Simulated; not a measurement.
# Cr7ReTi4, PBE: a self-consistent calculation at fixed positions

Program: an electronic-structure code (development build), plane waves with its own PAW datasets. The cell is a crystal's, with a point defect. It was generated, and needn't be a real material.

## Input

Lengths are in Å, energies in eV and positions fractional. Keys for the starting density, mixing and convergence are left out.

```yaml
crystal:
  lattice:
    - [4.92724, 0.044402, -0.012788]
    - [-2.425166, 4.254708, 0.004442]
    - [-0.020755, -0.003658, 8.135546]
  atoms:
    - { symbol: Cr, position: [0.864716, 0.710104, 0.231574] }
    - { symbol: Re, position: [0.121573, 0.779144, 0.770078] }
    - { symbol: Cr, position: [0.324276, 0.20583, 0.250744] }
    - { symbol: Cr, position: [0.112432, 0.291477, 0.77041] }
    - { symbol: Cr, position: [0.845038, 0.225293, 0.255041] }
    - { symbol: Cr, position: [0.62505, 0.820512, 0.762415] }
    - { symbol: Cr, position: [0.928912, 0.983636, 0.996035] }
    - { symbol: Cr, position: [0.021467, 0.979157, 0.498358] }
    - { symbol: Ti, position: [0.326853, 0.662289, 0.060554] }
    - { symbol: Ti, position: [0.659899, 0.282122, 0.550919] }
    - { symbol: Ti, position: [0.342467, 0.640494, 0.446617] }
    - { symbol: Ti, position: [0.645268, 0.306102, 0.912424] }
kpoints:
  mp_grid: { grid: [4, 4, 3], shift: [0.5, 0.5, 0.5] }
magnetization:
  spin_polarized: false
scf:
  occupations: { method: fermi_dirac }
  lower_state_search: "off"
hamiltonian:
  pseudopotentials: { kind: paw }
  xc: pbe
basis:
  ecutwfc: 420
```

## Result

- Free energy: -44510.2565 eV per cell, -3709.1880 eV per atom (its zero depends on the PAW datasets)
- Energy extrapolated to zero smearing: -44510.0618 eV per cell
- Valence electrons: 161
- k-points at the start of the run: 24
- Spin: not polarised

Electrons near each atom are the smooth valence density's integral over a sphere (radii in Å: Cr 1.40, Re 1.40, Ti 1.40). The spheres may overlap, only waves up to 11 Å⁻¹ are summed, and the values aren't ionic charges.

| Atom | Electrons |
|---|---|
| Cr 1 | 13.86 |
| Re 2 | 14.09 |
| Cr 3 | 13.76 |
| Cr 4 | 14.10 |
| Cr 5 | 13.75 |
| Cr 6 | 14.07 |
| Cr 7 | 14.11 |
| Cr 8 | 13.67 |
| Ti 9 | 10.97 |
| Ti 10 | 10.90 |
| Ti 11 | 10.86 |
| Ti 12 | 11.07 |

Long-wave Fourier components of the smooth valence density, as its integral over the cell times exp(-iG·r), in electrons:

| h k l | d, Å | Re | Im |
|---|---|---|---|
| 0 0 1 | 8.136 | 4.24 | 2.11 |
| 1 0 0 | 4.303 | 19.0 | 3.43 |
| 0 1 0 | 4.276 | 12.9 | -1.08 |
| 1 -1 0 | 4.236 | 11.8 | 5.80 |
| 0 0 2 | 4.068 | -18.2 | 8.34 |
| 1 0 -1 | 3.811 | -0.74 | 5.74 |
| 1 0 1 | 3.796 | 4.17 | 2.77 |
| 0 1 -1 | 3.787 | 8.13 | 0.38 |
| 0 1 1 | 3.784 | -8.19 | 6.94 |
| 1 -1 -1 | 3.764 | 10.2 | 9.92 |
| 1 -1 1 | 3.751 | -7.96 | -0.37 |
| 1 0 -2 | 2.963 | -6.90 | -0.42 |
| 1 0 2 | 2.949 | -5.22 | -0.56 |
| 0 1 -2 | 2.949 | 0.88 | 4.17 |

This state isn't known to be the ground state.
